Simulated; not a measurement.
# Fe4Pb6, PBE +U: a self-consistent calculation at fixed positions

Program: an electronic-structure code (development build), plane waves with its own PAW datasets. The cell is a known structure type with other elements put in, at an estimated volume. It was generated, and needn't be a real material.

## Input

Lengths are in Å, energies in eV and positions fractional. Keys for the starting density, mixing and convergence are left out.

```yaml
crystal:
  lattice:
    - [6.75860557, 0.0, 0.0]
    - [-3.37930229, 5.8531248, 0.0]
    - [-3.37930229, 1.9510373, 6.13445457]
  atoms:
    - { symbol: Fe, position: [0.3552, 0.6448, 0.0656] }
    - { symbol: Fe, position: [0.1448, 0.8552, 0.4344] }
    - { symbol: Fe, position: [0.6448, 0.3552, 0.9344] }
    - { symbol: Fe, position: [0.8552, 0.1448, 0.5656] }
    - { symbol: Pb, position: [0.5608, 0.75, 0.75] }
    - { symbol: Pb, position: [0.25, 0.0608, 0.75] }
    - { symbol: Pb, position: [0.9392, 0.4392, 0.75] }
    - { symbol: Pb, position: [0.4392, 0.25, 0.25] }
    - { symbol: Pb, position: [0.75, 0.9392, 0.25] }
    - { symbol: Pb, position: [0.0608, 0.5608, 0.25] }
kpoints:
  mp_grid: { grid: [3, 3, 3], shift: [0.0, 0.0, 0.5] }
magnetization:
  spin_polarized: false
scf:
  occupations: { method: cold, width: 0.0457 }
hamiltonian:
  pseudopotentials: { kind: paw }
  xc: pbe
  hubbard:
    projectors: all-electron-ortho-atomic
    sites: [{ species: Fe, l: d, u: 5.26, j: 0.8 }]
basis:
  ecutwfc: 420
```

## Result

- Free energy: -89335.5544 eV per cell, -8933.5554 eV per atom (its zero depends on the PAW datasets)
- Energy extrapolated to zero smearing: -89335.5532 eV per cell
- Valence electrons: 148
- k-points at the start of the run: 14 (the crystal's symmetry wasn't imposed)
- Spin: not polarised

Electrons near each atom are the smooth valence density's integral over a sphere (radii in Å: Fe 1.40, Pb 1.40). The spheres may overlap, only waves up to 11 Å⁻¹ are summed, and the values aren't ionic charges.

| Atom | Electrons |
|---|---|
| Fe 1 | 15.61 |
| Fe 2 | 15.61 |
| Fe 3 | 15.62 |
| Fe 4 | 15.62 |
| Pb 5 | 12.07 |
| Pb 6 | 12.07 |
| Pb 7 | 12.07 |
| Pb 8 | 12.09 |
| Pb 9 | 12.09 |
| Pb 10 | 12.09 |

Eigenvalues of the Hubbard occupation matrices (for one spin):

- Fe 1 3d: 0.17 0.67 0.79 0.93 0.94
- Fe 2 3d: 0.17 0.68 0.79 0.93 0.94
- Fe 3 3d: 0.36 0.38 0.93 0.94 0.94
- Fe 4 3d: 0.36 0.38 0.93 0.94 0.94

Long-wave Fourier components of the smooth valence density, as its integral over the cell times exp(-iG·r), in electrons:

| h k l | d, Å | Re | Im |
|---|---|---|---|
| 0 0 1 | 6.135 | 0.00 | 0.04 |
| 0 1 0 | 5.578 | 0.00 | -0.04 |
| 1 0 0 | 5.578 | 0.00 | 0.04 |
| 1 -1 -1 | 5.578 | 0.00 | -0.04 |
| 1 0 -1 | 4.939 | -19.2 | 0.00 |
| 1 -1 0 | 4.939 | -19.2 | 0.00 |
| 0 1 1 | 4.939 | -19.2 | 0.00 |
| 0 1 -1 | 3.617 | -40.0 | 0.02 |
| 1 0 1 | 3.617 | -40.0 | 0.02 |
| 1 -1 -2 | 3.617 | -40.0 | 0.00 |
| 1 1 0 | 3.379 | 24.3 | 0.03 |
| 1 -2 -1 | 3.379 | 24.3 | 0.04 |
| 2 -1 -1 | 3.379 | 24.3 | -0.04 |
| 1 -1 1 | 3.116 | 0.00 | 0.09 |

This state isn't known to be the ground state.
